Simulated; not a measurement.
# Ho2C4, r2SCAN: a self-consistent calculation at fixed positions

Program: an electronic-structure code (development build), plane waves with its own PAW datasets. The cell is a known structure type with other elements put in, at an estimated volume. It was generated, and needn't be a real material.

## Input

Lengths are in Å, energies in eV and positions fractional. Keys for the starting density, mixing and convergence are left out.

```yaml
crystal:
  lattice:
    - [3.357003, 2.112583, 0.0]
    - [3.357003, -2.112583, 0.0]
    - [2.116541, 0.0, -6.958365]
  atoms:
    - { symbol: Ho, position: [0.18282, 0.81718, 0.75] }
    - { symbol: Ho, position: [0.81718, 0.18282, 0.25] }
    - { symbol: C, position: [0.4333, 0.1319, 0.9459] }
    - { symbol: C, position: [0.8681, 0.5667, 0.5541] }
    - { symbol: C, position: [0.5667, 0.8681, 0.0541] }
    - { symbol: C, position: [0.1319, 0.4333, 0.4459] }
kpoints:
  mp_grid: { grid: [5, 5, 3], shift: [0.0, 0.0, 0.5] }
magnetization:
  spin_polarized: false
scf:
  occupations: { method: fermi_dirac }
  lower_state_search: standard
hamiltonian:
  pseudopotentials: { kind: paw }
  xc: r2scan
basis:
  ecutwfc: 500
```

## Result

- Free energy: -23662.6734 eV per cell, -3943.7789 eV per atom (its zero depends on the PAW datasets)
- Energy extrapolated to zero smearing: -23662.2877 eV per cell
- Valence electrons: 58
- k-points at the start of the run: 24
- Spin: not polarised

Electrons near each atom are the smooth valence density's integral over a sphere (radii in Å: Ho 1.40, C 1.06). The spheres may overlap, only waves up to 11 Å⁻¹ are summed, and the values aren't ionic charges.

| Atom | Electrons |
|---|---|
| Ho 1 | 18.82 |
| Ho 2 | 18.82 |
| C 3 | 4.55 |
| C 4 | 4.55 |
| C 5 | 4.55 |
| C 6 | 4.55 |

Long-wave Fourier components of the smooth valence density, as the integral over the cell of the density times exp(-iG·r), in electrons:

| h k l | d, Å | Re | Im |
|---|---|---|---|
| 1 0 0 | 3.530 | 10.8 | 0.00 |
| 0 1 0 | 3.530 | 10.8 | 0.00 |
| 0 0 2 | 3.479 | -21.3 | 0.00 |
| 1 0 1 | 3.373 | 18.0 | 0.00 |
| 0 1 1 | 3.373 | -18.0 | 0.00 |
| 1 1 0 | 3.212 | 18.8 | 0.00 |
| 1 0 -1 | 2.963 | -31.1 | 0.00 |
| 0 1 -1 | 2.963 | 31.1 | 0.00 |
| 1 1 2 | 2.801 | -34.7 | 0.00 |
| 0 1 2 | 2.704 | -7.87 | 0.00 |
| 1 0 2 | 2.704 | -7.87 | 0.00 |
| 0 1 -2 | 2.301 | -12.1 | 0.00 |
| 1 0 -2 | 2.301 | -12.1 | 0.00 |
| 1 -1 0 | 2.113 | -15.1 | 0.00 |

This state isn't known to be the ground state. Spin polarisation was switched off, and a magnetic state may lie much lower.
